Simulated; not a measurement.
# BaBeGeH, BLYP: a self-consistent calculation at fixed positions

Program: an electronic-structure code (development build), plane waves with its own PAW datasets. The cell is a known structure type with other elements put in, at an estimated volume. It was generated, and needn't be a real material.

## Input

Lengths are in Å, energies in eV and positions fractional. Keys for the starting density, mixing and convergence are left out.

```yaml
crystal:
  lattice:
    - [2.140854, 3.708067, 0.0]
    - [-2.140854, 3.708067, 0.0]
    - [0.0, 0.0, 5.14027]
  atoms:
    - { symbol: Ba, position: [0.0, 0.0, 0.0] }
    - { symbol: Be, position: [0.66667, 0.66666, 0.5395] }
    - { symbol: Ge, position: [0.33333, 0.33334, 0.4551] }
    - { symbol: H, position: [0.66667, 0.66666, 0.8703] }
kpoints:
  mp_grid: { grid: [5, 5, 4], shift: [0.0, 0.0, 0.0] }
magnetization:
  spin_polarized: false
scf:
  occupations: { method: fermi_dirac }
  lower_state_search: "off"
hamiltonian:
  pseudopotentials: { kind: paw }
  xc: blyp
basis:
  ecutwfc: 420
```

## Result

- Free energy: -10383.3168 eV per cell, -2595.8292 eV per atom (its zero depends on the PAW datasets)
- Energy extrapolated to zero smearing: -10383.2541 eV per cell
- Valence electrons: 27
- k-points at the start of the run: 17
- Spin: not polarised

Electrons near each atom are the smooth valence density's integral over a sphere (radii in Å: Ba 1.40, Be 1.31, Ge 1.40, H 0.66). The spheres may overlap, only waves up to 11 Å⁻¹ are summed, and the values aren't ionic charges.

| Atom | Electrons |
|---|---|
| Ba 1 | 7.41 |
| Be 2 | 1.68 |
| Ge 3 | 12.91 |
| H 4 | 0.68 |

Long-wave Fourier components of the smooth valence density, as its integral over the cell times exp(-iG·r), in electrons:

| h k l | d, Å | Re | Im |
|---|---|---|---|
| 0 0 1 | 5.140 | -5.75 | -2.40 |
| 1 0 0 | 3.708 | -1.53 | -7.89 |
| 0 1 0 | 3.708 | -1.53 | -7.89 |
| 1 1 0 | 3.708 | -1.53 | 7.89 |
| 1 0 1 | 3.007 | 5.15 | 9.10 |
| 1 0 -1 | 3.007 | 11.1 | 7.08 |
| 0 1 1 | 3.007 | 5.15 | 9.10 |
| 0 1 -1 | 3.007 | 11.1 | 7.08 |
| 1 1 1 | 3.007 | 11.1 | -7.08 |
| 1 1 -1 | 3.007 | 5.15 | -9.10 |
| 0 0 2 | 2.570 | 10.1 | 5.29 |
| 1 -1 0 | 2.141 | 9.60 | 0.00 |
| 2 1 0 | 2.141 | 9.60 | 0.00 |
| 1 2 0 | 2.141 | 9.60 | 0.00 |

This state isn't known to be the ground state.
